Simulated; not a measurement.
# Al2N2Zr2, PBE: a self-consistent calculation at fixed positions

Program: an electronic-structure code (development build), plane waves with its own PAW datasets. The cell is a known structure type with other elements put in, at an estimated volume. It was generated, and needn't be a real material.

## Input

Lengths are in Å, energies in eV and positions fractional. Keys for the starting density, mixing and convergence are left out.

```yaml
crystal:
  lattice:
    - [1.677449, 2.905425, 0.0]
    - [-1.677449, 2.905425, 0.0]
    - [0.0, -1.93695, 8.586702]
  atoms:
    - { symbol: Al, position: [0.3868, 0.3868, 0.1604] }
    - { symbol: Al, position: [0.6132, 0.6132, 0.8396] }
    - { symbol: "N", position: [0.2039, 0.2039, 0.6117] }
    - { symbol: "N", position: [0.7961, 0.7961, 0.3883] }
    - { symbol: Zr, position: [0.1194, 0.1194, 0.3582] }
    - { symbol: Zr, position: [0.8806, 0.8806, 0.6418] }
kpoints:
  mp_grid: { grid: [6, 6, 2], shift: [0.0, 0.0, 0.0] }
magnetization:
  spin_polarized: false
scf:
  occupations: { method: fermi_dirac }
  lower_state_search: "off"
hamiltonian:
  pseudopotentials: { kind: paw }
  xc: pbe
basis:
  ecutwfc: 420
```

## Result

- Free energy: -10209.2992 eV per cell, -1701.5499 eV per atom (its zero depends on the PAW datasets)
- Energy extrapolated to zero smearing: -10209.2468 eV per cell
- Valence electrons: 40
- k-points at the start of the run: 26
- Spin: not polarised

Electrons near each atom are the smooth valence density's integral over a sphere (radii in Å: Al 1.40, N 1.02, Zr 1.40). The spheres may overlap, only waves up to 11 Å⁻¹ are summed, and the values aren't ionic charges.

| Atom | Electrons |
|---|---|
| Al 1 | 2.17 |
| Al 2 | 2.17 |
| N 3 | 5.32 |
| N 4 | 5.32 |
| Zr 5 | 11.30 |
| Zr 6 | 11.30 |

Long-wave Fourier components of the smooth valence density, as its integral over the cell times exp(-iG·r), in electrons:

| h k l | d, Å | Re | Im |
|---|---|---|---|
| 0 0 1 | 8.587 | -18.3 | 0.00 |
| 0 0 2 | 4.293 | -3.33 | 0.00 |
| 0 1 0 | 2.887 | 9.83 | 0.00 |
| 1 0 0 | 2.887 | 9.83 | 0.00 |
| 1 1 -1 | 2.887 | 9.84 | 0.00 |
| 0 0 3 | 2.862 | 12.7 | 0.00 |
| 0 1 -1 | 2.834 | -4.62 | 0.00 |
| 1 0 -1 | 2.834 | -4.62 | 0.00 |
| 1 1 0 | 2.834 | -4.62 | 0.00 |
| 0 1 1 | 2.648 | -8.10 | 0.00 |
| 1 0 1 | 2.648 | -8.10 | 0.00 |
| 1 1 -2 | 2.648 | -8.10 | 0.00 |
| 0 1 -2 | 2.531 | -1.55 | 0.00 |
| 1 0 -2 | 2.531 | -1.55 | 0.00 |

This state isn't known to be the ground state.
